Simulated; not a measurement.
# SmCd2, PBE +U: a self-consistent calculation at fixed positions

Program: an electronic-structure code (development build), plane waves with its own PAW datasets. The cell is strained, with displaced atoms. It was generated, and needn't be a real material.

## Input

Lengths are in Å, energies in eV and positions fractional. Keys for the starting density, mixing and convergence are left out.

```yaml
crystal:
  lattice:
    - [2.518895, 4.305528, -0.078256]
    - [-2.552158, 4.324732, -0.033754]
    - [-0.030907, -0.044914, 3.418066]
  atoms:
    - { symbol: Sm, position: [0.989865, 0.982288, 0.001072], spin: 3.0 }
    - { symbol: Cd, position: [0.362967, 0.294184, 0.399913] }
    - { symbol: Cd, position: [0.664444, 0.680184, 0.587174] }
kpoints:
  mp_grid: { grid: [4, 4, 5], shift: [0.0, 0.0, 0.5] }
magnetization:
  spin_polarized: true
scf:
  occupations: { method: fermi_dirac, width: 0.0167 }
  lower_state_search: "off"
hamiltonian:
  pseudopotentials: { kind: paw }
  xc: pbe
  hubbard:
    projectors: all-electron-ortho-atomic
    sites: [{ species: Sm, l: f, u_eff: 7.18 }]
basis:
  ecutwfc: 420
```

## Result

- Free energy: -24753.3136 eV per cell, -8251.1045 eV per atom (its zero depends on the PAW datasets)
- Valence electrons: 56
- Spin: collinear
- Total spin moment of the cell: about 6.4 μB

Electrons near each atom are the smooth valence density's integral over a sphere (radii in Å: Sm 1.40, Cd 1.40). The spheres may overlap, only waves up to 11 Å⁻¹ are summed, and the values aren't ionic charges. The spin moments are the program's own, from other spheres that don't overlap.

| Atom | Electrons | Spin moment, μB |
|---|---|---|
| Sm 1 | 13.91 | 5.94 |
| Cd 2 | 18.82 | 0.02 |
| Cd 3 | 18.82 | 0.02 |

Eigenvalues of the Hubbard occupation matrices (spin up; spin down):

- Sm 1 4f: 0.00 0.98 0.99 0.99 0.99 0.99 0.99; 0.00 0.00 0.00 0.00 0.00 0.00 0.00

Long-wave Fourier components of the smooth valence density, as its integral over the cell times exp(-iG·r), in electrons:

| h k l | d, Å | Re | Im |
|---|---|---|---|
| 0 1 0 | 4.387 | 0.13 | 0.37 |
| 1 0 0 | 4.356 | -7.41 | 2.39 |
| 1 1 0 | 4.314 | -6.71 | 2.13 |
| 0 0 1 | 3.417 | -14.4 | -1.05 |
| 1 0 -1 | 2.727 | 31.3 | -2.42 |
| 1 1 -1 | 2.713 | 7.92 | 1.44 |
| 0 1 1 | 2.699 | 2.28 | 0.14 |
| 0 1 -1 | 2.693 | 28.0 | 1.74 |
| 1 0 1 | 2.652 | 8.69 | 0.39 |
| 1 1 1 | 2.645 | 30.3 | 2.07 |
| 1 -1 0 | 2.535 | 29.8 | -4.12 |
| 1 2 0 | 2.510 | 29.7 | 3.76 |
| 2 1 0 | 2.493 | 30.1 | -0.42 |
| 0 2 0 | 2.193 | -9.23 | -1.12 |

This state isn't known to be the ground state. An open f shell has many self-consistent states, and a run often ends in a higher one.
